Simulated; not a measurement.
# OH2, a composed functional: a self-consistent calculation at fixed positions

Program: an electronic-structure code (development build), plane waves with its own PAW datasets. The system is an isolated atom, molecule or cluster in a periodic box.

## Input

Lengths are in Å, energies in eV and positions fractional. Keys for the starting density, mixing and convergence are left out.

```yaml
crystal:
  lattice:
    - [9.914766, 0.0, 0.0]
    - [0.0, 9.510638, 0.0]
    - [0.0, 0.0, 9.189992]
  atoms:
    - { symbol: O, position: [0.494463107, 0.48979968, 0.470790159] }
    - { symbol: H, position: [0.563624822, 0.454917721, 0.529209841] }
    - { symbol: H, position: [0.436375178, 0.545082279, 0.528981075] }
kpoints:
  mp_grid: { grid: [1, 1, 1], shift: [0.0, 0.0, 0.0] }
magnetization:
  spin_polarized: false
scf:
  occupations: { method: methfessel_paxton, width: 0.1805 }
  lower_state_search: "off"
hamiltonian:
  pseudopotentials: { kind: paw }
  xc: { exchange: r2scan, correlation: pbe }
basis:
  ecutwfc: 500
```

## Result

- Free energy: -600.5443 eV per cell, -200.1814 eV per atom (its zero depends on the PAW datasets)
- Energy extrapolated to zero smearing: -600.5443 eV per cell
- Valence electrons: 8
- k-points at the start of the run: 1
- Spin: not polarised

Electrons near each atom are the smooth valence density's integral over a sphere (radii in Å: O 0.95, H 0.66). The spheres may overlap, only waves up to 11 Å⁻¹ are summed, and the values aren't ionic charges.

| Atom | Electrons |
|---|---|
| O 1 | 6.06 |
| H 2 | 1.15 |
| H 3 | 1.11 |

Long-wave Fourier components of the smooth valence density, as its integral over the cell times exp(-iG·r), in electrons:

| h k l | d, Å | Re | Im |
|---|---|---|---|
| 1 0 0 | 9.915 | -7.63 | -0.23 |
| 0 1 0 | 9.511 | -7.62 | -0.41 |
| 0 0 1 | 9.190 | -7.54 | -0.94 |
| 1 1 0 | 6.864 | 7.35 | 0.61 |
| 1 -1 0 | 6.864 | 7.21 | -0.18 |
| 1 0 1 | 6.740 | 7.16 | 1.13 |
| 1 0 -1 | 6.740 | 7.23 | -0.71 |
| 0 1 1 | 6.609 | 7.13 | 1.29 |
| 0 1 -1 | 6.609 | 7.26 | -0.52 |
| 1 1 1 | 5.499 | -6.85 | -1.43 |
| 1 1 -1 | 5.499 | -7.04 | 0.28 |
| 1 -1 1 | 5.499 | -6.83 | -0.74 |
| 1 -1 -1 | 5.499 | -6.77 | 1.08 |
| 2 0 0 | 4.957 | 6.64 | 0.40 |

This state isn't known to be the ground state.
